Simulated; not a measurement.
# F2Sr2Se2Cu2, PBE: a self-consistent calculation at fixed positions

Program: an electronic-structure code (development build), plane waves with its own PAW datasets. The cell matches entry 1528748 of the Crystallography Open Database, at 0.989 times its volume per atom.

## Input

Lengths are in Å, energies in eV and positions fractional. Keys for the starting density, mixing and convergence are left out.

```yaml
crystal:
  lattice:
    - [4.04754038, 0.0, 0.0]
    - [0.0, 4.04754038, 0.0]
    - [0.0, 0.0, 8.80835641]
  atoms:
    - { symbol: F, position: [0.25, 0.75, 0.5], spin: 2.13 }
    - { symbol: F, position: [0.75, 0.25, 0.5], spin: 2.13 }
    - { symbol: Sr, position: [0.25, 0.25, 0.1601], spin: 2.13 }
    - { symbol: Sr, position: [0.75, 0.75, 0.8399], spin: 2.13 }
    - { symbol: Se, position: [0.25, 0.25, 0.6708], spin: 2.13 }
    - { symbol: Se, position: [0.75, 0.75, 0.3292], spin: 2.13 }
    - { symbol: Cu, position: [0.25, 0.75, 0.0], spin: 2.13 }
    - { symbol: Cu, position: [0.75, 0.25, 0.0], spin: 2.13 }
kpoints:
  mp_grid: { grid: [5, 5, 2], shift: [0.0, 0.0, 0.5] }
magnetization:
  spin_polarized: true
scf:
  occupations: { method: fermi_dirac }
  lower_state_search: "off"
hamiltonian:
  pseudopotentials: { kind: paw }
  xc: pbe
basis:
  ecutwfc: 420
```

## Result

- Free energy: -32886.0859 eV per cell, -4110.7607 eV per atom (its zero depends on the PAW datasets)
- Valence electrons: 104
- Spin: collinear
- Total spin moment of the cell: about 0.9 μB

Electrons near each atom are the smooth valence density's integral over a sphere (radii in Å: F 0.96, Sr 1.40, Se 1.40, Cu 1.40). The spheres may overlap, only waves up to 11 Å⁻¹ are summed, and the values aren't ionic charges. The spin moments are the program's own, from other spheres that don't overlap.

| Atom | Electrons | Spin moment, μB |
|---|---|---|
| F 1 | 6.56 | 0.11 |
| F 2 | 6.56 | 0.11 |
| Sr 3 | 8.43 | 0.01 |
| Sr 4 | 8.43 | 0.01 |
| Se 5 | 14.60 | 0.18 |
| Se 6 | 14.60 | 0.18 |
| Cu 7 | 18.71 | 0.02 |
| Cu 8 | 18.71 | 0.02 |

Long-wave Fourier components of the smooth valence density, as its integral over the cell times exp(-iG·r), in electrons:

| h k l | d, Å | Re | Im |
|---|---|---|---|
| 0 0 1 | 8.808 | 18.0 | 0.00 |
| 0 0 2 | 4.404 | 25.8 | 0.00 |
| 0 1 1 | 3.678 | 11.7 | 0.00 |
| 0 1 -1 | 3.678 | -11.7 | 0.00 |
| 1 0 1 | 3.678 | 11.7 | 0.00 |
| 1 0 -1 | 3.678 | -11.7 | 0.00 |
| 0 1 2 | 2.980 | -26.3 | 0.00 |
| 0 1 -2 | 2.980 | 26.3 | 0.00 |
| 1 0 2 | 2.980 | -26.3 | 0.00 |
| 1 0 -2 | 2.980 | 26.3 | 0.00 |
| 0 0 3 | 2.936 | 30.3 | 0.00 |
| 1 1 0 | 2.862 | 9.58 | 0.00 |
| 1 -1 0 | 2.862 | -9.58 | 0.00 |
| 1 1 1 | 2.722 | 22.6 | 0.00 |

This state isn't known to be the ground state.
